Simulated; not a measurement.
# SbNa3Se4, r2SCAN: a self-consistent calculation at fixed positions

Program: an electronic-structure code (development build), plane waves with its own PAW datasets. The cell is a crystal's, with a point defect. It was generated, and needn't be a real material.

## Input

Lengths are in Å, energies in eV and positions fractional. Keys for the starting density, mixing and convergence are left out.

```yaml
crystal:
  lattice:
    - [-3.817683, 3.821109, 3.816973]
    - [3.819264, -3.823764, 3.821209]
    - [3.816237, 3.822318, -3.819628]
  atoms:
    - { symbol: Sb, position: [0.013353, 0.025714, 0.020138] }
    - { symbol: Na, position: [0.406882, 0.341963, 0.375615] }
    - { symbol: Se, position: [0.616619, 0.025662, 0.017964] }
    - { symbol: Se, position: [0.989193, 0.005285, 0.649066] }
    - { symbol: Se, position: [0.01378, 0.692282, 0.015016] }
    - { symbol: Se, position: [0.995354, 0.494416, 0.477536] }
    - { symbol: Na, position: [0.467513, 0.968238, 0.494447] }
    - { symbol: Na, position: [0.47061, 0.505449, 0.041713] }
kpoints:
  mp_grid: { grid: [4, 4, 4], shift: [0.0, 0.0, 0.0] }
magnetization:
  spin_polarized: false
scf:
  occupations: { method: gaussian, width: 0.0594 }
  lower_state_search: "off"
hamiltonian:
  pseudopotentials: { kind: paw }
  xc: r2scan
basis:
  ecutwfc: 500
```

## Result

- Free energy: -32878.3137 eV per cell, -4109.7892 eV per atom (its zero depends on the PAW datasets)
- Energy extrapolated to zero smearing: -32878.3113 eV per cell
- Valence electrons: 106
- k-points at the start of the run: 36
- Spin: not polarised

Electrons near each atom are the smooth valence density's integral over a sphere (radii in Å: Sb 1.40, Na 1.40, Se 1.40). The spheres may overlap, only waves up to 11 Å⁻¹ are summed, and the values aren't ionic charges.

| Atom | Electrons |
|---|---|
| Sb 1 | 13.56 |
| Na 2 | 8.43 |
| Se 3 | 14.91 |
| Se 4 | 15.10 |
| Se 5 | 15.28 |
| Se 6 | 14.73 |
| Na 7 | 8.18 |
| Na 8 | 8.14 |

Long-wave Fourier components of the smooth valence density, as the integral over the cell of the density times exp(-iG·r), in electrons:

| h k l | d, Å | Re | Im |
|---|---|---|---|
| 0 1 -1 | 5.405 | 17.7 | -2.47 |
| 1 -1 0 | 5.403 | 1.16 | -4.01 |
| 0 1 0 | 5.401 | 16.6 | 3.20 |
| 1 0 0 | 5.401 | 22.3 | 1.12 |
| 0 0 1 | 5.401 | 12.1 | -2.98 |
| 1 0 -1 | 5.399 | 1.65 | -5.09 |
| 1 -1 1 | 3.822 | 5.90 | 4.76 |
| 1 1 -1 | 3.819 | 10.6 | 8.11 |
| 1 -1 -1 | 3.818 | 11.8 | -6.85 |
| 1 -2 1 | 3.121 | -20.7 | 17.5 |
| 0 2 -1 | 3.120 | -8.46 | -27.7 |
| 0 1 -2 | 3.120 | -4.46 | 26.1 |
| 1 -2 0 | 3.119 | -1.25 | 22.2 |
| 2 -1 0 | 3.119 | 0.26 | -21.5 |

This state isn't known to be the ground state.
